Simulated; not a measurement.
# CdN2Br2Rh, r2SCAN: a self-consistent calculation at fixed positions

Program: an electronic-structure code (development build), plane waves with its own PAW datasets. The cell is a crystal's, with a point defect. It was generated, and needn't be a real material.

## Input

Lengths are in Å, energies in eV and positions fractional. Keys for the starting density, mixing and convergence are left out.

```yaml
crystal:
  lattice:
    - [4.418845, 4.400727, 0.086238]
    - [4.521844, -4.503726, 0.078552]
    - [-0.0796, -0.003712, -4.301189]
  atoms:
    - { symbol: Cd, position: [0.030611, 0.022031, 0.005251] }
    - { symbol: "N", position: [0.262929, 0.73003, 0.999235] }
    - { symbol: "N", position: [0.739426, 0.246652, 0.962713] }
    - { symbol: Br, position: [0.24579, 0.226473, 0.5075] }
    - { symbol: Br, position: [0.76925, 0.736946, 0.481731] }
    - { symbol: Rh, position: [0.586725, 0.597994, 0.983392] }
kpoints:
  mp_grid: { grid: [3, 3, 4], shift: [0.0, 0.0, 0.0] }
magnetization:
  spin_polarized: false
scf:
  occupations: { method: fermi_dirac }
  lower_state_search: "off"
hamiltonian:
  pseudopotentials: { kind: paw }
  xc: r2scan
basis:
  ecutwfc: 500
```

## Result

- Free energy: -21029.6405 eV per cell, -3504.9401 eV per atom (its zero depends on the PAW datasets)
- Energy extrapolated to zero smearing: -21029.5015 eV per cell
- Valence electrons: 61
- k-points at the start of the run: 19
- Spin: not polarised

Electrons near each atom are the smooth valence density's integral over a sphere (radii in Å: Cd 1.40, N 1.02, Br 1.40, Rh 1.40). The spheres may overlap, only waves up to 11 Å⁻¹ are summed, and the values aren't ionic charges.

| Atom | Electrons |
|---|---|
| Cd 1 | 18.50 |
| N 2 | 4.29 |
| N 3 | 4.24 |
| Br 4 | 5.97 |
| Br 5 | 6.03 |
| Rh 6 | 15.70 |

Long-wave Fourier components of the smooth valence density, as its integral over the cell times exp(-iG·r), in electrons:

| h k l | d, Å | Re | Im |
|---|---|---|---|
| 0 1 0 | 6.380 | 5.36 | 6.07 |
| 1 0 0 | 6.235 | 4.84 | 4.19 |
| 1 1 0 | 4.467 | 19.6 | -17.7 |
| 1 -1 0 | 4.451 | 30.3 | -0.72 |
| 0 0 1 | 4.299 | 28.2 | 1.49 |
| 0 1 -1 | 3.607 | 3.64 | 6.39 |
| 1 0 -1 | 3.586 | 4.23 | 5.00 |
| 0 1 1 | 3.525 | 4.93 | 3.52 |
| 1 0 1 | 3.495 | 2.26 | 1.66 |
| 0 2 0 | 3.190 | 4.33 | -16.7 |
| 1 1 -1 | 3.156 | 29.4 | -14.7 |
| 2 0 0 | 3.117 | 5.24 | -14.3 |
| 1 -1 -1 | 3.096 | 12.2 | 1.88 |
| 1 -1 1 | 3.089 | 11.9 | 1.21 |

This state isn't known to be the ground state.
